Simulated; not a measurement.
# Ti4Cl12, LDA: a self-consistent calculation at fixed positions

Program: an electronic-structure code (development build), plane waves with its own PAW datasets. The cell matches entry 1535650 of the Crystallography Open Database, at 0.978 times its volume per atom.

## Input

Lengths are in Å, energies in eV and positions fractional. Keys for the starting density, mixing and convergence are left out.

```yaml
crystal:
  lattice:
    - [3.048424, 5.280022, 0.0]
    - [-3.048424, 5.280022, 0.0]
    - [0.0, 0.0, 11.629964]
  atoms:
    - { symbol: Ti, position: [0.0, 0.0, 0.75] }
    - { symbol: Ti, position: [0.0, 0.0, 0.25] }
    - { symbol: Ti, position: [0.6667, 0.6666, 0.75] }
    - { symbol: Ti, position: [0.3333, 0.3334, 0.25] }
    - { symbol: Cl, position: [0.9919, 0.3351, 0.6326] }
    - { symbol: Cl, position: [0.673, 0.9919, 0.6326] }
    - { symbol: Cl, position: [0.3351, 0.673, 0.6326] }
    - { symbol: Cl, position: [0.673, 0.3351, 0.8674] }
    - { symbol: Cl, position: [0.3351, 0.9919, 0.8674] }
    - { symbol: Cl, position: [0.9919, 0.673, 0.8674] }
    - { symbol: Cl, position: [0.0081, 0.6649, 0.3674] }
    - { symbol: Cl, position: [0.327, 0.0081, 0.3674] }
    - { symbol: Cl, position: [0.6649, 0.327, 0.3674] }
    - { symbol: Cl, position: [0.327, 0.6649, 0.1326] }
    - { symbol: Cl, position: [0.6649, 0.0081, 0.1326] }
    - { symbol: Cl, position: [0.0081, 0.327, 0.1326] }
kpoints:
  mp_grid: { grid: [4, 4, 2], shift: [0.0, 0.0, 0.5] }
magnetization:
  spin_polarized: false
scf:
  occupations: { method: fermi_dirac, width: 0.1059 }
  lower_state_search: "off"
hamiltonian:
  pseudopotentials: { kind: paw }
  xc: lda
basis:
  ecutwfc: 420
```

## Result

- Free energy: -22355.3675 eV per cell, -1397.2105 eV per atom (its zero depends on the PAW datasets)
- Energy extrapolated to zero smearing: -22355.0139 eV per cell
- Valence electrons: 132
- k-points at the start of the run: 10
- Spin: not polarised

Electrons near each atom are the smooth valence density's integral over a sphere (radii in Å: Ti 1.40, Cl 1.28). The spheres may overlap, only waves up to 11 Å⁻¹ are summed, and the values aren't ionic charges.

| Atom | Electrons |
|---|---|
| Ti 1 | 10.91 |
| Ti 2 | 10.91 |
| Ti 3 | 10.95 |
| Ti 4 | 10.95 |
| Cl 5 | 6.20 |
| Cl 6 | 6.20 |
| Cl 7 | 6.20 |
| Cl 8 | 6.20 |
| Cl 9 | 6.20 |
| Cl 10 | 6.20 |
| Cl 11 | 6.20 |
| Cl 12 | 6.20 |
| Cl 13 | 6.20 |
| Cl 14 | 6.20 |
| Cl 15 | 6.20 |
| Cl 16 | 6.20 |

Long-wave Fourier components of the smooth valence density, as its integral over the cell times exp(-iG·r), in electrons:

| h k l | d, Å | Re | Im |
|---|---|---|---|
| 0 0 2 | 5.815 | -47.0 | 0.00 |
| 0 1 0 | 5.280 | 10.3 | 0.00 |
| 1 0 0 | 5.280 | 10.3 | 0.00 |
| 1 1 0 | 5.280 | 10.3 | 0.00 |
| 0 1 1 | 4.808 | -17.5 | 0.00 |
| 0 1 -1 | 4.808 | 17.5 | 0.00 |
| 1 0 1 | 4.808 | -17.5 | 0.00 |
| 1 0 -1 | 4.808 | 17.5 | 0.00 |
| 1 1 1 | 4.808 | 17.5 | 0.00 |
| 1 1 -1 | 4.808 | -17.5 | 0.00 |
| 0 1 2 | 3.909 | -8.53 | 0.00 |
| 0 1 -2 | 3.909 | -8.53 | 0.00 |
| 1 0 2 | 3.909 | -8.54 | 0.00 |
| 1 0 -2 | 3.909 | -8.54 | 0.00 |

This state isn't known to be the ground state.
